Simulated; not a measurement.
# Yb3Pd3In3, r2SCAN: a self-consistent calculation at fixed positions

Program: an electronic-structure code (development build), plane waves with its own PAW datasets. The cell is a known structure type with other elements put in, at an estimated volume. It was generated, and needn't be a real material.

## Input

Lengths are in Å, energies in eV and positions fractional. Keys for the starting density, mixing and convergence are left out.

```yaml
crystal:
  lattice:
    - [3.744918, 6.486385, 0.0]
    - [-3.744918, 6.486385, 0.0]
    - [0.0, 0.0, 3.912968]
  atoms:
    - { symbol: Yb, position: [0.40685, 0.59315, 0.5] }
    - { symbol: Yb, position: [0.59315, 0.0, 0.5] }
    - { symbol: Yb, position: [0.0, 0.40685, 0.5] }
    - { symbol: Pd, position: [0.0, 0.0, 0.5] }
    - { symbol: Pd, position: [0.3333, 0.3334, 0.0] }
    - { symbol: Pd, position: [0.6667, 0.6666, 0.0] }
    - { symbol: In, position: [0.7416, 0.2584, 0.0] }
    - { symbol: In, position: [0.2584, 0.0, 0.0] }
    - { symbol: In, position: [0.0, 0.7416, 0.0] }
kpoints:
  mp_grid: { grid: [3, 3, 5], shift: [0.0, 0.0, 0.5] }
magnetization:
  spin_polarized: false
scf:
  occupations: { method: fermi_dirac }
  lower_state_search: standard
hamiltonian:
  pseudopotentials: { kind: paw }
  xc: r2scan
basis:
  ecutwfc: 500
```

## Result

- Free energy: -79217.7678 eV per cell, -8801.9742 eV per atom (its zero depends on the PAW datasets)
- Energy extrapolated to zero smearing: -79217.5707 eV per cell
- Valence electrons: 165
- k-points at the start of the run: 12
- Spin: not polarised

Electrons near each atom are the smooth valence density's integral over a sphere (radii in Å: Yb 1.40, Pd 1.40, In 1.40). The spheres may overlap, only waves up to 11 Å⁻¹ are summed, and the values aren't ionic charges.

| Atom | Electrons |
|---|---|
| Yb 1 | 22.06 |
| Yb 2 | 22.06 |
| Yb 3 | 22.06 |
| Pd 4 | 17.48 |
| Pd 5 | 17.42 |
| Pd 6 | 17.42 |
| In 7 | 11.61 |
| In 8 | 11.61 |
| In 9 | 11.61 |

Long-wave Fourier components of the smooth valence density, as its integral over the cell times exp(-iG·r), in electrons:

| h k l | d, Å | Re | Im |
|---|---|---|---|
| 0 1 0 | 6.486 | -4.35 | 0.00 |
| 1 0 0 | 6.486 | -4.33 | 0.00 |
| 1 1 0 | 6.486 | -4.33 | 0.00 |
| 0 0 1 | 3.913 | -14.6 | 0.00 |
| 1 -1 0 | 3.745 | 7.24 | 18.4 |
| 1 2 0 | 3.745 | 7.24 | 18.4 |
| 2 1 0 | 3.745 | 7.24 | -18.4 |
| 0 1 1 | 3.350 | -6.38 | 0.00 |
| 0 1 -1 | 3.350 | -6.38 | 0.00 |
| 1 0 1 | 3.350 | -6.36 | 0.00 |
| 1 0 -1 | 3.350 | -6.36 | 0.00 |
| 1 1 1 | 3.350 | -6.36 | 0.00 |
| 1 1 -1 | 3.350 | -6.36 | 0.00 |
| 0 2 0 | 3.243 | 22.6 | 0.00 |

This state isn't known to be the ground state.
